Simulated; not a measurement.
# NaBiK2Cl6, revPBE: a self-consistent calculation at fixed positions

Program: an electronic-structure code (development build), plane waves with its own PAW datasets. The cell is a known structure type with other elements put in, at an estimated volume, with no exact symmetry. It was generated, and needn't be a real material.

## Input

Lengths are in Å, energies in eV and positions fractional. Keys for the starting density, mixing and convergence are left out.

```yaml
crystal:
  lattice:
    - [0.00245078, 5.15564772, 5.21891375]
    - [5.21714103, -0.17115323, 5.39251677]
    - [5.11600467, 5.22811438, -0.07001587]
  atoms:
    - { symbol: Na, position: [0.98216, 0.019784, 0.014625] }
    - { symbol: Bi, position: [0.523369, 0.490427, 0.48911] }
    - { symbol: K, position: [0.248269, 0.239758, 0.253819] }
    - { symbol: K, position: [0.745274, 0.76967, 0.742389] }
    - { symbol: Cl, position: [0.746762, 0.23359, 0.273083] }
    - { symbol: Cl, position: [0.237903, 0.751155, 0.267184] }
    - { symbol: Cl, position: [0.254082, 0.736663, 0.771392] }
    - { symbol: Cl, position: [0.780388, 0.237935, 0.73325] }
    - { symbol: Cl, position: [0.244969, 0.250139, 0.743987] }
    - { symbol: Cl, position: [0.743459, 0.774571, 0.222789] }
kpoints:
  mp_grid: { grid: [3, 3, 3], shift: [0.0, 0.0, 0.5] }
magnetization:
  spin_polarized: false
scf:
  occupations: { method: fermi_dirac }
  lower_state_search: "off"
hamiltonian:
  pseudopotentials: { kind: paw }
  xc: revpbe
basis:
  ecutwfc: 420
```

## Result

- Free energy: -23485.7551 eV per cell, -2348.5755 eV per atom (its zero depends on the PAW datasets)
- Energy extrapolated to zero smearing: -23485.7551 eV per cell
- Valence electrons: 84
- k-points at the start of the run: 14
- Spin: not polarised

Electrons near each atom are the smooth valence density's integral over a sphere (radii in Å: Na 1.40, Bi 1.40, K 1.40, Cl 1.28). The spheres may overlap, only waves up to 11 Å⁻¹ are summed, and the values aren't ionic charges.

| Atom | Electrons |
|---|---|
| Na 1 | 8.46 |
| Bi 2 | 12.65 |
| K 3 | 7.77 |
| K 4 | 7.77 |
| Cl 5 | 6.32 |
| Cl 6 | 6.24 |
| Cl 7 | 6.24 |
| Cl 8 | 6.26 |
| Cl 9 | 6.23 |
| Cl 10 | 6.24 |

Long-wave Fourier components of the smooth valence density, as its integral over the cell times exp(-iG·r), in electrons:

| h k l | d, Å | Re | Im |
|---|---|---|---|
| 0 1 0 | 6.243 | -1.34 | -1.73 |
| 0 0 1 | 6.084 | -5.28 | -1.39 |
| 1 1 1 | 5.982 | -4.69 | -0.56 |
| 1 0 0 | 5.979 | -2.94 | 2.45 |
| 1 1 0 | 5.336 | 16.8 | 0.29 |
| 1 0 1 | 5.273 | 16.5 | -0.55 |
| 0 1 1 | 5.164 | 16.3 | 1.23 |
| 0 1 -1 | 3.839 | 19.4 | 2.71 |
| 1 2 1 | 3.747 | 19.0 | -1.75 |
| 1 -1 0 | 3.723 | 18.9 | 3.09 |
| 1 0 -1 | 3.676 | 18.7 | -1.56 |
| 2 1 1 | 3.668 | 19.1 | -1.86 |
| 1 1 2 | 3.656 | 19.1 | 2.65 |
| 1 2 0 | 3.269 | -4.90 | -0.47 |

This state isn't known to be the ground state.
